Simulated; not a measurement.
# Ag6Te4Rb2, a composed functional: a self-consistent calculation at fixed positions

Program: an electronic-structure code (development build), plane waves with its own PAW datasets. The cell is strained, with displaced atoms. It was generated, and needn't be a real material.

## Input

Lengths are in Å, energies in eV and positions fractional. Keys for the starting density, mixing and convergence are left out.

```yaml
crystal:
  lattice:
    - [-0.070962, 4.776627, 0.02717]
    - [8.792763, -2.523152, -0.113348]
    - [3.67642, -0.104762, -8.286065]
  atoms:
    - { symbol: Ag, position: [0.72355, 0.372493, 0.538926] }
    - { symbol: Ag, position: [0.25095, 0.617611, 0.464586] }
    - { symbol: Te, position: [0.479757, 0.008629, 0.798507] }
    - { symbol: Te, position: [0.490729, 0.941517, 0.235132] }
    - { symbol: Te, position: [0.195097, 0.38818, 0.311466] }
    - { symbol: Te, position: [0.811147, 0.640542, 0.671898] }
    - { symbol: Ag, position: [0.097695, 0.141838, 0.579932] }
    - { symbol: Ag, position: [0.954429, 0.87973, 0.363285] }
    - { symbol: Rb, position: [0.126774, 0.277345, 0.98402] }
    - { symbol: Rb, position: [0.884298, 0.739417, 0.047204] }
    - { symbol: Ag, position: [0.528294, 0.188893, 0.353905] }
    - { symbol: Ag, position: [0.423419, 0.847426, 0.612662] }
kpoints:
  mp_grid: { grid: [4, 3, 3], shift: [0.5, 0.0, 0.0] }
magnetization:
  spin_polarized: false
scf:
  occupations: { method: fermi_dirac, width: 0.0821 }
  lower_state_search: "off"
hamiltonian:
  pseudopotentials: { kind: paw }
  xc: { exchange: { pbe: 0.53, b88: 0.47 }, correlation: lyp }
basis:
  ecutwfc: 420
```

## Result

- Free energy: -80068.8578 eV per cell, -6672.4048 eV per atom (its zero depends on the PAW datasets)
- Energy extrapolated to zero smearing: -80068.8575 eV per cell
- Valence electrons: 196
- k-points at the start of the run: 18
- Spin: not polarised

Electrons near each atom are the smooth valence density's integral over a sphere (radii in Å: Ag 1.40, Te 1.40, Rb 1.40). The spheres may overlap, only waves up to 11 Å⁻¹ are summed, and the values aren't ionic charges.

| Atom | Electrons |
|---|---|
| Ag 1 | 17.99 |
| Ag 2 | 18.08 |
| Te 3 | 14.19 |
| Te 4 | 14.29 |
| Te 5 | 14.25 |
| Te 6 | 14.16 |
| Ag 7 | 18.13 |
| Ag 8 | 18.21 |
| Rb 9 | 7.45 |
| Rb 10 | 7.47 |
| Ag 11 | 18.10 |
| Ag 12 | 18.10 |

Long-wave Fourier components of the smooth valence density, as its integral over the cell times exp(-iG·r), in electrons:

| h k l | d, Å | Re | Im |
|---|---|---|---|
| 0 0 1 | 8.243 | -77.9 | -9.81 |
| 0 1 0 | 7.963 | 21.5 | 2.09 |
| 0 1 1 | 7.490 | -3.39 | 1.46 |
| 0 1 -1 | 4.814 | 15.8 | 2.64 |
| 1 -1 0 | 4.603 | -19.6 | -7.52 |
| 1 0 0 | 4.545 | -11.2 | -12.0 |
| 0 1 2 | 4.503 | -13.0 | -2.18 |
| 0 2 1 | 4.365 | 30.1 | 3.92 |
| 1 -1 -1 | 4.263 | 3.11 | 9.97 |
| 1 0 1 | 4.175 | -9.38 | 4.27 |
| 0 0 2 | 4.122 | 5.00 | 2.19 |
| 0 2 0 | 3.981 | -7.95 | 11.7 |
| 1 -1 1 | 3.812 | 15.9 | -0.05 |
| 1 0 -1 | 3.810 | 11.1 | 9.16 |

This state isn't known to be the ground state.
